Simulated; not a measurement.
# RhPt2O2, a composed functional: a self-consistent calculation at fixed positions

Program: an electronic-structure code (development build), plane waves with its own PAW datasets. The cell is disordered. It was generated, and needn't be a real material.

## Input

Lengths are in Å, energies in eV and positions fractional. Keys for the starting density, mixing and convergence are left out.

```yaml
crystal:
  lattice:
    - [3.58436, -0.058916, 1.155242]
    - [0.688474, 3.992949, 0.917475]
    - [-0.301804, 0.623433, 4.045755]
  atoms:
    - { symbol: Rh, position: [0.785271, 0.436312, 0.554918] }
    - { symbol: Pt, position: [0.064377, 0.922565, 0.033639] }
    - { symbol: Pt, position: [0.426611, 0.057602, 0.407346] }
    - { symbol: O, position: [0.537583, 0.54684, 0.0363] }
    - { symbol: O, position: [0.18856, 0.531433, 0.792037] }
kpoints:
  mp_grid: { grid: [5, 5, 5], shift: [0.0, 0.0, 0.5] }
magnetization:
  spin_polarized: false
scf:
  occupations: { method: gaussian, width: 0.0854 }
  lower_state_search: "off"
hamiltonian:
  pseudopotentials: { kind: paw }
  xc: { exchange: rpbe, correlation: lyp }
basis:
  ecutwfc: 420
```

## Result

- Free energy: -32583.2009 eV per cell, -6516.6402 eV per atom (its zero depends on the PAW datasets)
- Energy extrapolated to zero smearing: -32583.1912 eV per cell
- Valence electrons: 65
- k-points at the start of the run: 63
- Spin: not polarised

Electrons near each atom are the smooth valence density's integral over a sphere (radii in Å: Rh 1.40, Pt 1.40, O 0.95). The spheres may overlap, only waves up to 11 Å⁻¹ are summed, and the values aren't ionic charges.

| Atom | Electrons |
|---|---|
| Rh 1 | 16.47 |
| Pt 2 | 17.28 |
| Pt 3 | 17.26 |
| O 4 | 5.60 |
| O 5 | 5.59 |

Long-wave Fourier components of the smooth valence density, as its integral over the cell times exp(-iG·r), in electrons:

| h k l | d, Å | Re | Im |
|---|---|---|---|
| 0 1 0 | 3.850 | 2.62 | -1.07 |
| 0 0 1 | 3.787 | -3.93 | -1.98 |
| 1 0 0 | 3.628 | 0.19 | -1.89 |
| 0 1 1 | 3.270 | 5.27 | -0.57 |
| 1 0 1 | 2.876 | 8.58 | -3.28 |
| 1 1 0 | 2.850 | 4.51 | -8.21 |
| 1 1 1 | 2.836 | 18.6 | 12.5 |
| 1 -1 0 | 2.471 | -3.86 | -17.1 |
| 1 0 -1 | 2.422 | 11.3 | -13.4 |
| 0 1 -1 | 2.351 | 3.68 | 21.4 |
| 1 -1 -1 | 2.158 | 20.1 | 7.72 |
| 0 2 1 | 1.991 | -3.75 | 2.64 |
| 1 -1 1 | 1.990 | 9.50 | 2.94 |
| 0 1 2 | 1.965 | 4.24 | 6.76 |

This state isn't known to be the ground state.
